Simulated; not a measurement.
# AuZr2Si4Mg6, r2SCAN: a self-consistent calculation at fixed positions

Program: an electronic-structure code (development build), plane waves with its own PAW datasets. The cell is a known structure type with other elements put in, at an estimated volume. It was generated, and needn't be a real material.

## Input

Lengths are in Å, energies in eV and positions fractional. Keys for the starting density, mixing and convergence are left out.

```yaml
crystal:
  lattice:
    - [4.095781, 0.0, 0.0]
    - [-2.04789, 3.547051, 0.0]
    - [-2.04789, 1.18235, 16.544731]
  atoms:
    - { symbol: Au, position: [0.0, 0.0, 0.0] }
    - { symbol: Zr, position: [0.43407, 0.56593, 0.30231] }
    - { symbol: Zr, position: [0.56593, 0.43407, 0.69769] }
    - { symbol: Si, position: [0.13538, 0.86462, 0.40614] }
    - { symbol: Si, position: [0.86462, 0.13538, 0.59386] }
    - { symbol: Si, position: [0.73343, 0.26657, 0.20019] }
    - { symbol: Si, position: [0.26657, 0.73343, 0.79981] }
    - { symbol: Mg, position: [0.81469, 0.18531, 0.44397] }
    - { symbol: Mg, position: [0.18531, 0.81469, 0.55603] }
    - { symbol: Mg, position: [0.68268, 0.31732, 0.04794] }
    - { symbol: Mg, position: [0.31732, 0.68268, 0.95206] }
    - { symbol: Mg, position: [0.05126, 0.94874, 0.15378] }
    - { symbol: Mg, position: [0.94874, 0.05126, 0.84622] }
kpoints:
  mp_grid: { grid: [5, 5, 1], shift: [0.5, 0.5, 0.0] }
magnetization:
  spin_polarized: false
scf:
  occupations: { method: fermi_dirac }
  lower_state_search: "off"
hamiltonian:
  pseudopotentials: { kind: paw }
  xc: r2scan
basis:
  ecutwfc: 500
```

## Result

- Free energy: -35669.3102 eV per cell, -2743.7931 eV per atom (its zero depends on the PAW datasets)
- Energy extrapolated to zero smearing: -35669.2440 eV per cell
- Valence electrons: 119
- k-points at the start of the run: 9
- Spin: not polarised

Electrons near each atom are the smooth valence density's integral over a sphere (radii in Å: Au 1.40, Zr 1.40, Si 1.40, Mg 1.40). The spheres may overlap, only waves up to 11 Å⁻¹ are summed, and the values aren't ionic charges.

| Atom | Electrons |
|---|---|
| Au 1 | 18.37 |
| Zr 2 | 9.79 |
| Zr 3 | 9.79 |
| Si 4 | 3.56 |
| Si 5 | 3.56 |
| Si 6 | 3.52 |
| Si 7 | 3.52 |
| Mg 8 | 9.38 |
| Mg 9 | 9.38 |
| Mg 10 | 9.51 |
| Mg 11 | 9.51 |
| Mg 12 | 9.34 |
| Mg 13 | 9.34 |

Long-wave Fourier components of the smooth valence density, as its integral over the cell times exp(-iG·r), in electrons:

| h k l | d, Å | Re | Im |
|---|---|---|---|
| 0 0 1 | 16.545 | 18.6 | 0.00 |
| 0 0 2 | 8.272 | 21.0 | 0.00 |
| 0 0 3 | 5.515 | 13.7 | 0.00 |
| 0 0 4 | 4.136 | 13.1 | 0.00 |
| 1 0 0 | 3.538 | 16.7 | 0.00 |
| 0 1 0 | 3.538 | 16.7 | 0.00 |
| 1 -1 -1 | 3.538 | 16.7 | 0.00 |
| 0 1 1 | 3.511 | 10.5 | 0.00 |
| 1 0 -1 | 3.511 | 10.5 | 0.00 |
| 1 -1 0 | 3.511 | 10.5 | 0.00 |
| 1 0 1 | 3.410 | 13.2 | 0.00 |
| 0 1 -1 | 3.410 | 13.2 | 0.00 |
| 1 -1 -2 | 3.410 | 13.2 | 0.00 |
| 1 0 -2 | 3.340 | 16.3 | 0.00 |

This state isn't known to be the ground state.
